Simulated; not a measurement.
# AgPd2Si2, r2SCAN: a self-consistent calculation at fixed positions

Program: an electronic-structure code (development build), plane waves with its own PAW datasets. The cell is a known structure type with other elements put in, at an estimated volume. It was generated, and needn't be a real material.

## Input

Lengths are in Å, energies in eV and positions fractional. Keys for the starting density, mixing and convergence are left out.

```yaml
crystal:
  lattice:
    - [0.0, 4.039408, 0.0]
    - [4.039408, 0.0, 0.0]
    - [2.019704, 2.019704, -4.818891]
  atoms:
    - { symbol: Ag, position: [0.0, 0.0, 0.0] }
    - { symbol: Pd, position: [0.75, 0.25, 0.5] }
    - { symbol: Pd, position: [0.25, 0.75, 0.5] }
    - { symbol: Si, position: [0.375, 0.375, 0.25] }
    - { symbol: Si, position: [0.625, 0.625, 0.75] }
kpoints:
  mp_grid: { grid: [5, 5, 4], shift: [0.5, 0.5, 0.0] }
magnetization:
  spin_polarized: false
scf:
  occupations: { method: fermi_dirac }
  lower_state_search: "off"
hamiltonian:
  pseudopotentials: { kind: paw }
  xc: r2scan
basis:
  ecutwfc: 500
```

## Result

- Free energy: -22854.6711 eV per cell, -4570.9342 eV per atom (its zero depends on the PAW datasets)
- Energy extrapolated to zero smearing: -22854.6471 eV per cell
- Valence electrons: 63
- k-points at the start of the run: 33
- Spin: not polarised

Electrons near each atom are the smooth valence density's integral over a sphere (radii in Å: Ag 1.40, Pd 1.40, Si 1.40). The spheres may overlap, only waves up to 11 Å⁻¹ are summed, and the values aren't ionic charges.

| Atom | Electrons |
|---|---|
| Ag 1 | 17.93 |
| Pd 2 | 17.74 |
| Pd 3 | 17.74 |
| Si 4 | 3.85 |
| Si 5 | 3.85 |

Long-wave Fourier components of the smooth valence density, as its integral over the cell times exp(-iG·r), in electrons:

| h k l | d, Å | Re | Im |
|---|---|---|---|
| 0 0 1 | 4.819 | -14.0 | 0.00 |
| 0 1 0 | 3.725 | 12.0 | 0.00 |
| 0 1 1 | 3.725 | 12.0 | 0.00 |
| 1 0 0 | 3.725 | 12.0 | 0.00 |
| 1 0 1 | 3.725 | 12.0 | 0.00 |
| 1 1 1 | 2.856 | -8.36 | 0.00 |
| 1 -1 0 | 2.856 | -8.37 | 0.00 |
| 0 1 2 | 2.514 | 11.6 | 0.00 |
| 0 1 -1 | 2.514 | 11.7 | 0.00 |
| 1 0 2 | 2.514 | 11.6 | 0.00 |
| 1 0 -1 | 2.514 | 11.7 | 0.00 |
| 1 1 0 | 2.457 | 30.0 | 0.00 |
| 1 1 2 | 2.457 | 30.0 | 0.00 |
| 1 -1 1 | 2.457 | 30.0 | 0.00 |

This state isn't known to be the ground state.
